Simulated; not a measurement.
# Pd2Sb2Mn2, r2SCAN: a self-consistent calculation at fixed positions

Program: an electronic-structure code (development build), plane waves with its own PAW datasets. The cell is strained, with displaced atoms. It was generated, and needn't be a real material.

## Input

Lengths are in Å, energies in eV and positions fractional. Keys for the starting density, mixing and convergence are left out.

```yaml
crystal:
  lattice:
    - [-3.053753, 0.009676, 3.04615]
    - [3.069593, 0.004428, 3.06199]
    - [-0.005248, 6.067407, 0.014103]
  atoms:
    - { symbol: Pd, position: [0.020199, 0.993096, 0.504624] }
    - { symbol: Pd, position: [0.516059, 0.48491, 0.977293] }
    - { symbol: Sb, position: [0.994603, 0.985125, 0.992707] }
    - { symbol: Sb, position: [0.492227, 0.517255, 0.49114] }
    - { symbol: Mn, position: [0.011837, 0.528229, 0.234915] }
    - { symbol: Mn, position: [0.511135, 0.995357, 0.745205] }
kpoints:
  mp_grid: { grid: [4, 4, 3], shift: [0.0, 0.5, 0.0] }
magnetization:
  spin_polarized: false
scf:
  occupations: { method: fermi_dirac }
  lower_state_search: "off"
hamiltonian:
  pseudopotentials: { kind: paw }
  xc: r2scan
basis:
  ecutwfc: 500
```

## Result

- Free energy: -34775.4456 eV per cell, -5795.9076 eV per atom (its zero depends on the PAW datasets)
- Energy extrapolated to zero smearing: -34775.2841 eV per cell
- Valence electrons: 96
- k-points at the start of the run: 24
- Spin: not polarised

Electrons near each atom are the smooth valence density's integral over a sphere (radii in Å: Pd 1.40, Sb 1.40, Mn 1.40). The spheres may overlap, only waves up to 11 Å⁻¹ are summed, and the values aren't ionic charges.

| Atom | Electrons |
|---|---|
| Pd 1 | 17.28 |
| Pd 2 | 17.30 |
| Sb 3 | 13.25 |
| Sb 4 | 13.20 |
| Mn 5 | 14.63 |
| Mn 6 | 14.70 |

Long-wave Fourier components of the smooth valence density, as its integral over the cell times exp(-iG·r), in electrons:

| h k l | d, Å | Re | Im |
|---|---|---|---|
| 0 0 1 | 6.067 | 0.73 | 2.67 |
| 0 1 0 | 4.336 | 0.27 | 4.12 |
| 1 0 0 | 4.313 | -0.04 | -0.60 |
| 0 1 1 | 3.531 | -5.50 | 20.3 |
| 0 1 -1 | 3.524 | -9.21 | -23.8 |
| 1 0 1 | 3.523 | -6.19 | -19.4 |
| 1 0 -1 | 3.508 | -2.52 | 26.7 |
| 1 -1 0 | 3.062 | 20.1 | -3.51 |
| 1 1 0 | 3.054 | 20.7 | 2.64 |
| 0 0 2 | 3.034 | 20.0 | 1.82 |
| 1 -1 1 | 2.735 | -2.26 | -0.45 |
| 1 1 1 | 2.733 | 1.32 | 4.00 |
| 1 -1 -1 | 2.731 | 0.88 | -3.83 |
| 1 1 -1 | 2.723 | -2.75 | 1.17 |

This state isn't known to be the ground state.
